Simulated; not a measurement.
# CeS2Na, PBE: a self-consistent calculation at fixed positions

Program: an electronic-structure code (development build), plane waves with its own PAW datasets. The cell is a known structure type with other elements put in, at an estimated volume. It was generated, and needn't be a real material.

## Input

Lengths are in Å, energies in eV and positions fractional. Keys for the starting density, mixing and convergence are left out.

```yaml
crystal:
  lattice:
    - [1.955857, 3.387643, 0.0]
    - [-1.955857, 3.387643, 0.0]
    - [0.0, -2.258428, 7.012363]
  atoms:
    - { symbol: Ce, position: [0.5, 0.5, 0.5] }
    - { symbol: S, position: [0.2334, 0.2334, 0.7002] }
    - { symbol: S, position: [0.7666, 0.7666, 0.2998] }
    - { symbol: Na, position: [0.0, 0.0, 0.0] }
kpoints:
  mp_grid: { grid: [5, 5, 3], shift: [0.5, 0.5, 0.0] }
magnetization:
  spin_polarized: false
scf:
  occupations: { method: gaussian, width: 0.1932 }
  lower_state_search: "off"
hamiltonian:
  pseudopotentials: { kind: paw }
  xc: pbe
basis:
  ecutwfc: 420
```

## Result

- Free energy: -9872.3949 eV per cell, -2468.0987 eV per atom (its zero depends on the PAW datasets)
- Energy extrapolated to zero smearing: -9872.3204 eV per cell
- Valence electrons: 33
- k-points at the start of the run: 24
- Spin: not polarised

Electrons near each atom are the smooth valence density's integral over a sphere (radii in Å: Ce 1.40, S 1.32, Na 1.40). The spheres may overlap, only waves up to 11 Å⁻¹ are summed, and the values aren't ionic charges.

| Atom | Electrons |
|---|---|
| Ce 1 | 9.55 |
| S 2 | 5.49 |
| S 3 | 5.49 |
| Na 4 | 8.18 |

Long-wave Fourier components of the smooth valence density, as its integral over the cell times exp(-iG·r), in electrons:

| h k l | d, Å | Re | Im |
|---|---|---|---|
| 0 0 1 | 7.012 | -4.81 | 0.00 |
| 0 0 2 | 3.506 | 7.34 | 0.00 |
| 1 0 0 | 3.345 | 2.18 | 0.00 |
| 1 1 -1 | 3.345 | 2.19 | 0.00 |
| 0 1 0 | 3.345 | 2.18 | 0.00 |
| 1 0 -1 | 3.224 | 6.08 | 0.00 |
| 1 1 0 | 3.224 | 6.08 | 0.00 |
| 0 1 -1 | 3.224 | 6.08 | 0.00 |
| 1 0 1 | 2.848 | 15.2 | 0.00 |
| 0 1 1 | 2.848 | 15.2 | 0.00 |
| 1 1 -2 | 2.848 | 15.2 | 0.00 |
| 0 1 -2 | 2.639 | 4.76 | 0.00 |
| 1 0 -2 | 2.639 | 4.76 | 0.00 |
| 1 1 1 | 2.639 | 4.76 | 0.00 |

This state isn't known to be the ground state.
